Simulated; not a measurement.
# C2Rb2Mn, a composed functional: a self-consistent calculation at fixed positions

Program: an electronic-structure code (development build), plane waves with its own PAW datasets. The cell is a known structure type with other elements put in, at an estimated volume. It was generated, and needn't be a real material.

## Input

Lengths are in Å, energies in eV and positions fractional. Keys for the starting density, mixing and convergence are left out.

```yaml
crystal:
  lattice:
    - [2.685322, 4.651113, 0.0]
    - [-2.685322, 4.651113, 0.0]
    - [0.0, 0.0, 5.301181]
  atoms:
    - { symbol: C, position: [0.0, 0.0, 0.3809], spin: 0.0 }
    - { symbol: C, position: [0.0, 0.0, 0.6191], spin: 0.0 }
    - { symbol: Rb, position: [0.3333, 0.3334, 0.2775], spin: 0.0 }
    - { symbol: Rb, position: [0.6667, 0.6666, 0.7225], spin: 0.0 }
    - { symbol: Mn, position: [0.0, 0.0, 0.0], spin: 4.5 }
kpoints:
  mp_grid: { grid: [2, 2, 2], shift: [0, 0, 0] }
magnetization:
  spin_polarized: true
scf:
  occupations: { method: fermi_dirac }
hamiltonian:
  pseudopotentials: { kind: paw }
  xc:
    exchange: pbe
    correlation: pbe
    exx: { coeff: 0.498, omega: 0.16 }
basis:
  ecutwfc: 420
```

## Result

The hybrid ran on the mesh above. Its free energy and density were then corrected to a 4×4×4 mesh, by adding the change that a PBE run showed between the two meshes.

- Free energy: -10942.2477 eV per cell, -2188.4495 eV per atom (its zero depends on the PAW datasets)
- Valence electrons: 41
- k-points at the start of the run: 6
- Spin: collinear
- Total spin moment of the cell: about 3.3 μB

Electrons near each atom are the smooth valence density's integral over a sphere (radii in Å: C 1.06, Rb 1.40, Mn 1.40). The spheres may overlap, only waves up to 11 Å⁻¹ are summed, and the values aren't ionic charges. The spin moments are the program's own, from other spheres that don't overlap.

| Atom | Electrons | Spin moment, μB |
|---|---|---|
| C 1 | 4.25 | -0.03 |
| C 2 | 4.25 | -0.03 |
| Rb 3 | 7.49 | -0.03 |
| Rb 4 | 7.49 | -0.03 |
| Mn 5 | 14.31 | 3.69 |

Long-wave Fourier components of the smooth valence density, as its integral over the cell times exp(-iG·r), in electrons:

| h k l | d, Å | Re | Im |
|---|---|---|---|
| 0 0 1 | 5.301 | 5.81 | 0.00 |
| 0 1 0 | 4.651 | 13.0 | 0.00 |
| 1 0 0 | 4.651 | 12.9 | 0.00 |
| 1 1 0 | 4.651 | 12.9 | 0.00 |
| 0 1 1 | 3.496 | -0.35 | 0.00 |
| 0 1 -1 | 3.496 | 16.5 | 0.00 |
| 1 0 1 | 3.496 | -0.41 | 0.00 |
| 1 0 -1 | 3.496 | 16.4 | 0.00 |
| 1 1 1 | 3.496 | 16.4 | 0.00 |
| 1 1 -1 | 3.496 | -0.41 | 0.00 |
| 1 -1 0 | 2.685 | 20.9 | 0.00 |
| 1 2 0 | 2.685 | 20.9 | 0.00 |
| 2 1 0 | 2.685 | 20.8 | 0.00 |
| 0 0 2 | 2.651 | 3.26 | 0.00 |

This state isn't known to be the ground state.
